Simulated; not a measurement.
# Na2O4Cr2, PBE with spin-orbit coupling: a self-consistent calculation at fixed positions

Program: an electronic-structure code (development build), plane waves with its own PAW datasets. The cell is a known structure type with other elements put in, at an estimated volume. It was generated, and needn't be a real material.

## Input

Lengths are in Å, energies in eV and positions fractional. Keys for the starting density, mixing and convergence are left out.

```yaml
crystal:
  lattice:
    - [-0.05435896, 4.16544506, -5.30019504]
    - [3.20977071, -1.38848135, 0.0]
    - [0.05435896, 1.38848236, 5.30019504]
  atoms:
    - { symbol: Na, position: [0.0, 0.5, 0.5] }
    - { symbol: Na, position: [0.5, 0.5, 0.0] }
    - { symbol: O, position: [0.27805, 0.8895, 0.05535] }
    - { symbol: O, position: [0.77805, 0.8895, 0.55535] }
    - { symbol: O, position: [0.22195, 0.1105, 0.44465] }
    - { symbol: O, position: [0.72195, 0.1105, 0.94465] }
    - { symbol: Cr, position: [0.0, 0.0, 0.0], spin: 3, spin_axis: [0.00992, 0.2534, 0.96731] }
    - { symbol: Cr, position: [0.5, 0.0, 0.5], spin: -3, spin_axis: [0.00992, 0.2534, 0.96731] }
kpoints:
  mp_grid: { grid: [4, 6, 4], shift: [0.5, 0.0, 0.0] }
magnetization:
  noncollinear: true
  spin_orbit: true
scf:
  occupations: { method: fermi_dirac }
hamiltonian:
  pseudopotentials: { kind: paw_fr }
  xc: pbe
total_charge: -1
basis:
  ecutwfc: 420
```

## Result

- Free energy: -11992.1214 eV per cell, -1499.0152 eV per atom (its zero depends on the PAW datasets)
- Energy extrapolated to zero smearing: -11992.0263 eV per cell
- Valence electrons: 71
- k-points at the start of the run: 48
- Spin: spinor wavefunctions
- Total spin moment of the cell: about (0.0, 0.0, 0.0) μB

Electrons near each atom are the smooth valence density's integral over a sphere (radii in Å: Na 1.40, O 0.95, Cr 1.40). The spheres may overlap, only waves up to 11 Å⁻¹ are summed, and the values aren't ionic charges. The spin moments are the program's own, under a smooth weight round each atom that overlaps its neighbours', so an atom can show some of a neighbour's spin and they needn't add up to the total.

| Atom | Electrons | Spin moment (x, y, z), μB |
|---|---|---|
| Na 1 | 8.51 | 0.00, 0.00, 0.00 |
| Na 2 | 8.51 | 0.00, 0.00, 0.00 |
| O 3 | 5.80 | 0.00, 0.01, 0.02 |
| O 4 | 5.80 | 0.00, -0.01, -0.02 |
| O 5 | 5.80 | 0.00, -0.01, -0.02 |
| O 6 | 5.80 | 0.00, 0.01, 0.02 |
| Cr 7 | 14.67 | 0.16, 1.05, 2.38 |
| Cr 8 | 14.67 | -0.16, -1.05, -2.38 |

Long-wave Fourier components of the smooth valence density, as its integral over the cell times exp(-iG·r), in electrons:

| h k l | d, Å | Re | Im |
|---|---|---|---|
| 1 0 -1 | 5.300 | 12.0 | 0.00 |
| 0 1 0 | 3.210 | 20.3 | 0.00 |
| 1 -1 -1 | 2.758 | 21.8 | 0.00 |
| 1 1 -1 | 2.733 | 43.2 | 0.00 |
| 2 0 -2 | 2.650 | 14.1 | 0.00 |
| 1 0 1 | 2.480 | -3.67 | 0.00 |
| 2 -1 0 | 2.480 | -3.68 | 0.00 |
| 2 0 0 | 2.476 | 13.9 | 0.00 |
| 1 -1 1 | 2.476 | 13.9 | 0.00 |
| 0 0 2 | 2.071 | 34.7 | 0.00 |
| 3 -1 -1 | 2.071 | 34.7 | 0.00 |
| 0 1 -2 | 2.063 | 5.25 | 0.00 |
| 3 0 -1 | 2.063 | 5.26 | 0.00 |
| 2 -1 -2 | 2.054 | -8.82 | 0.00 |

This state isn't known to be the ground state.
